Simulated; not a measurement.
# Ba2Ti2O6, PBE +U: a self-consistent calculation at fixed positions

Program: an electronic-structure code (development build), plane waves with its own PAW datasets. The cell matches entry 9014230 of the Crystallography Open Database, at 0.984 times its volume per atom.

## Input

Lengths are in Å, energies in eV and positions fractional. Keys for the starting density, mixing and convergence are left out.

```yaml
crystal:
  lattice:
    - [3.98160996, 0.0, 0.0]
    - [0.02223719, 7.96318015, 0.0]
    - [0.01111859, 0.01108876, 3.98158013]
  atoms:
    - { symbol: Ba, position: [0.0, 0.0, 0.0] }
    - { symbol: Ba, position: [0.0, 0.5, 0.0] }
    - { symbol: Ti, position: [0.488, 0.244, 0.488] }
    - { symbol: Ti, position: [0.488, 0.744, 0.488] }
    - { symbol: O, position: [0.5116, 0.2558, 0.0195] }
    - { symbol: O, position: [0.5116, 0.7558, 0.0195] }
    - { symbol: O, position: [0.0195, 0.2558, 0.5116] }
    - { symbol: O, position: [0.0195, 0.7558, 0.5116] }
    - { symbol: O, position: [0.5116, 0.00975, 0.5116] }
    - { symbol: O, position: [0.5116, 0.50975, 0.5116] }
kpoints:
  mp_grid: { grid: [5, 3, 5], shift: [0.0, 0.0, 0.0] }
magnetization:
  spin_polarized: false
scf:
  occupations: { method: fermi_dirac }
hamiltonian:
  pseudopotentials: { kind: paw }
  xc: pbe
  hubbard:
    projectors: all-electron-ortho-atomic
    sites: [{ species: Ti, l: d, u_eff: 1.25 }]
basis:
  ecutwfc: 420
```

## Result

- Free energy: -20316.8580 eV per cell, -2031.6858 eV per atom (its zero depends on the PAW datasets)
- Energy extrapolated to zero smearing: -20316.8580 eV per cell
- Valence electrons: 80
- k-points at the start of the run: 24
- Spin: not polarised

Electrons near each atom are the smooth valence density's integral over a sphere (radii in Å: Ba 1.40, Ti 1.40, O 0.95). The spheres may overlap, only waves up to 11 Å⁻¹ are summed, and the values aren't ionic charges.

| Atom | Electrons |
|---|---|
| Ba 1 | 7.46 |
| Ba 2 | 7.46 |
| Ti 3 | 11.99 |
| Ti 4 | 11.99 |
| O 5 | 5.73 |
| O 6 | 5.73 |
| O 7 | 5.73 |
| O 8 | 5.73 |
| O 9 | 5.73 |
| O 10 | 5.73 |

Eigenvalues of the Hubbard occupation matrices (for one spin):

- Ti 3 3d: 0.20 0.20 0.20 0.29 0.29
- Ti 4 3d: 0.20 0.20 0.20 0.29 0.29

Long-wave Fourier components of the smooth valence density, as its integral over the cell times exp(-iG·r), in electrons:

| h k l | d, Å | Re | Im |
|---|---|---|---|
| 0 0 1 | 3.982 | -17.0 | -1.10 |
| 1 0 0 | 3.982 | -17.0 | -1.10 |
| 0 2 0 | 3.982 | -17.0 | -1.10 |
| 1 0 1 | 2.819 | 11.1 | 4.26 |
| 0 2 1 | 2.819 | 11.1 | 4.26 |
| 1 2 0 | 2.819 | 11.1 | 4.26 |
| 1 0 -1 | 2.812 | 11.0 | 0.00 |
| 0 2 -1 | 2.812 | 11.0 | 0.00 |
| 1 -2 0 | 2.812 | 11.0 | 0.00 |
| 1 2 1 | 2.305 | 13.6 | -8.44 |
| 1 2 -1 | 2.297 | 13.9 | -2.83 |
| 1 -2 -1 | 2.297 | 13.9 | 2.83 |
| 1 -2 1 | 2.297 | 13.9 | -2.83 |
| 0 0 2 | 1.991 | 29.0 | -1.86 |

This state isn't known to be the ground state.
